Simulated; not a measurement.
# Ge4Zn4P8, PBE: a self-consistent calculation at fixed positions

Program: an electronic-structure code (development build), plane waves with its own PAW datasets. The cell is a slab in vacuum. It was generated, and needn't be a real material.

## Input

Lengths are in Å, energies in eV and positions fractional. Keys for the starting density, mixing and convergence are left out.

```yaml
crystal:
  lattice:
    - [7.682018, 0.0, 0.0]
    - [0.0625, -6.667403, 0.0]
    - [0.0, 0.0, 21.37814566]
  atoms:
    - { symbol: Ge, position: [0.18112, 0.212297, 0.45234171] }
    - { symbol: Ge, position: [0.692837, 0.572208, 0.59443775] }
    - { symbol: Ge, position: [0.961939, 0.729893, 0.44554721] }
    - { symbol: Ge, position: [0.486548, 0.043819, 0.59618022] }
    - { symbol: Zn, position: [0.687879, 0.230698, 0.45560875] }
    - { symbol: Zn, position: [0.195141, 0.557972, 0.58321001] }
    - { symbol: Zn, position: [0.456118, 0.722658, 0.44162494] }
    - { symbol: Zn, position: [0.928807, 0.03236, 0.6023977] }
    - { symbol: P, position: [0.189624, 0.874709, 0.4080708] }
    - { symbol: P, position: [0.712462, 0.222482, 0.56215383] }
    - { symbol: P, position: [0.413786, 0.351846, 0.39760231] }
    - { symbol: P, position: [0.929444, 0.7387, 0.56112353] }
    - { symbol: P, position: [0.701559, 0.855425, 0.4185522] }
    - { symbol: P, position: [0.193054, 0.216511, 0.54969307] }
    - { symbol: P, position: [0.95044, 0.392145, 0.42657364] }
    - { symbol: P, position: [0.44407, 0.744196, 0.55874405] }
kpoints:
  mp_grid: { grid: [3, 3, 1], shift: [0.5, 0.0, 0.0] }
magnetization:
  spin_polarized: false
scf:
  occupations: { method: fermi_dirac }
  lower_state_search: "off"
hamiltonian:
  pseudopotentials: { kind: paw }
  xc: pbe
efield:
  axis: 3
  dipole_correction: true
  amplitude: -0.166
basis:
  ecutwfc: 420
```

## Result

- Free energy: -36496.5604 eV per cell, -2281.0350 eV per atom (its zero depends on the PAW datasets)
- Energy extrapolated to zero smearing: -36496.4417 eV per cell
- Valence electrons: 144
- k-points at the start of the run: 5
- Spin: not polarised

Electrons near each atom are the smooth valence density's integral over a sphere (radii in Å: Ge 1.40, Zn 1.40, P 1.39). The spheres may overlap, only waves up to 11 Å⁻¹ are summed, and the values aren't ionic charges.

| Atom | Electrons |
|---|---|
| Ge 1 | 13.49 |
| Ge 2 | 13.02 |
| Ge 3 | 13.37 |
| Ge 4 | 13.07 |
| Zn 5 | 11.33 |
| Zn 6 | 11.28 |
| Zn 7 | 11.47 |
| Zn 8 | 11.45 |
| P 9 | 4.55 |
| P 10 | 4.73 |
| P 11 | 4.24 |
| P 12 | 4.77 |
| P 13 | 4.56 |
| P 14 | 4.68 |
| P 15 | 4.60 |
| P 16 | 4.69 |

Long-wave Fourier components of the smooth valence density, as its integral over the cell times exp(-iG·r), in electrons:

| h k l | d, Å | Re | Im |
|---|---|---|---|
| 0 0 1 | 21.378 | -127 | 9.16 |
| 0 0 2 | 10.689 | 80.8 | -12.2 |
| 1 0 0 | 7.682 | 0.33 | 3.73 |
| 1 0 1 | 7.229 | -6.91 | -5.24 |
| 1 0 -1 | 7.229 | 4.84 | -0.09 |
| 0 0 3 | 7.126 | -23.9 | 5.95 |
| 0 1 0 | 6.667 | 3.02 | 4.33 |
| 0 1 1 | 6.365 | -2.54 | -1.09 |
| 0 1 -1 | 6.365 | -1.48 | -5.64 |
| 1 0 2 | 6.238 | 11.4 | 4.68 |
| 1 0 -2 | 6.238 | -6.03 | -4.71 |
| 0 1 2 | 5.657 | 0.52 | -2.16 |
| 0 1 -2 | 5.657 | -1.28 | 3.55 |
| 0 0 4 | 5.345 | -25.7 | 8.70 |

This state isn't known to be the ground state.
